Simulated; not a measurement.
# Se8In4Zn2, a composed functional: a self-consistent calculation at fixed positions

Program: an electronic-structure code (development build), plane waves with its own PAW datasets. The cell is a slab in vacuum. It was generated, and needn't be a real material.

## Input

Lengths are in Å, energies in eV and positions fractional. Keys for the starting density, mixing and convergence are left out.

```yaml
crystal:
  lattice:
    - [5.93962, 0.0, 0.0]
    - [-0.183177, -5.83382, 0.0]
    - [0.0, 0.0, 27.36174656]
  atoms:
    - { symbol: Se, position: [0.842679, 0.813671, 0.4739016] }
    - { symbol: Se, position: [0.365824, 0.270247, 0.68288203] }
    - { symbol: Se, position: [0.337812, 0.804105, 0.37713446] }
    - { symbol: Se, position: [0.82983, 0.33874, 0.57971209] }
    - { symbol: Se, position: [0.328068, 0.34912, 0.47728309] }
    - { symbol: Se, position: [0.869739, 0.904568, 0.68934732] }
    - { symbol: Se, position: [0.816511, 0.297057, 0.37717393] }
    - { symbol: Se, position: [0.375067, 0.819724, 0.58369636] }
    - { symbol: In, position: [0.553597, 0.030139, 0.42586177] }
    - { symbol: In, position: [0.149813, 0.57556, 0.6384597] }
    - { symbol: Zn, position: [0.030906, 0.074157, 0.32919906] }
    - { symbol: Zn, position: [0.574702, 0.576224, 0.52864109] }
    - { symbol: In, position: [0.578028, 0.585764, 0.31065268] }
    - { symbol: In, position: [0.113628, 0.076967, 0.52935242] }
kpoints:
  mp_grid: { grid: [3, 3, 1], shift: [0.5, 0.5, 0.0] }
magnetization:
  spin_polarized: false
scf:
  occupations: { method: fermi_dirac }
  lower_state_search: "off"
hamiltonian:
  pseudopotentials: { kind: paw }
  xc:
    exchange: { pbe: { weight: 1.0, kappa: 0.784, mu: 0.2097 } }
    correlation: { pbe: { weight: 1.0, beta: 0.0326 } }
efield:
  axis: 3
  dipole_correction: true
basis:
  ecutwfc: 420
```

## Result

- Free energy: -72882.0088 eV per cell, -5205.8578 eV per atom (its zero depends on the PAW datasets)
- Energy extrapolated to zero smearing: -72881.8359 eV per cell
- Valence electrons: 204
- k-points at the start of the run: 5
- Spin: not polarised

Electrons near each atom are the smooth valence density's integral over a sphere (radii in Å: Se 1.40, In 1.40, Zn 1.40). The spheres may overlap, only waves up to 11 Å⁻¹ are summed, and the values aren't ionic charges.

| Atom | Electrons |
|---|---|
| Se 1 | 15.04 |
| Se 2 | 14.70 |
| Se 3 | 15.19 |
| Se 4 | 14.93 |
| Se 5 | 15.09 |
| Se 6 | 14.56 |
| Se 7 | 15.08 |
| Se 8 | 15.10 |
| In 9 | 11.74 |
| In 10 | 11.45 |
| Zn 11 | 11.03 |
| Zn 12 | 11.33 |
| In 13 | 11.34 |
| In 14 | 11.49 |

Long-wave Fourier components of the smooth valence density, as the integral over the cell of the density times exp(-iG·r), in electrons:

| h k l | d, Å | Re | Im |
|---|---|---|---|
| 0 0 1 | 27.362 | -149 | 4.03 |
| 0 0 2 | 13.681 | 37.8 | -0.94 |
| 0 0 3 | 9.121 | 31.3 | -4.18 |
| 0 0 4 | 6.840 | -21.3 | 0.14 |
| 1 0 0 | 5.937 | -7.89 | -1.89 |
| 0 1 0 | 5.834 | 7.55 | -0.36 |
| 1 0 1 | 5.802 | 19.5 | 10.6 |
| 1 0 -1 | 5.802 | -3.71 | -6.59 |
| 0 1 1 | 5.706 | -2.85 | -3.28 |
| 0 1 -1 | 5.706 | -5.90 | 3.06 |
| 0 0 5 | 5.472 | -18.9 | 13.3 |
| 1 0 2 | 5.446 | -22.1 | -9.89 |
| 1 0 -2 | 5.446 | 5.91 | 8.87 |
| 0 1 2 | 5.366 | 0.19 | 14.7 |

This state isn't known to be the ground state.
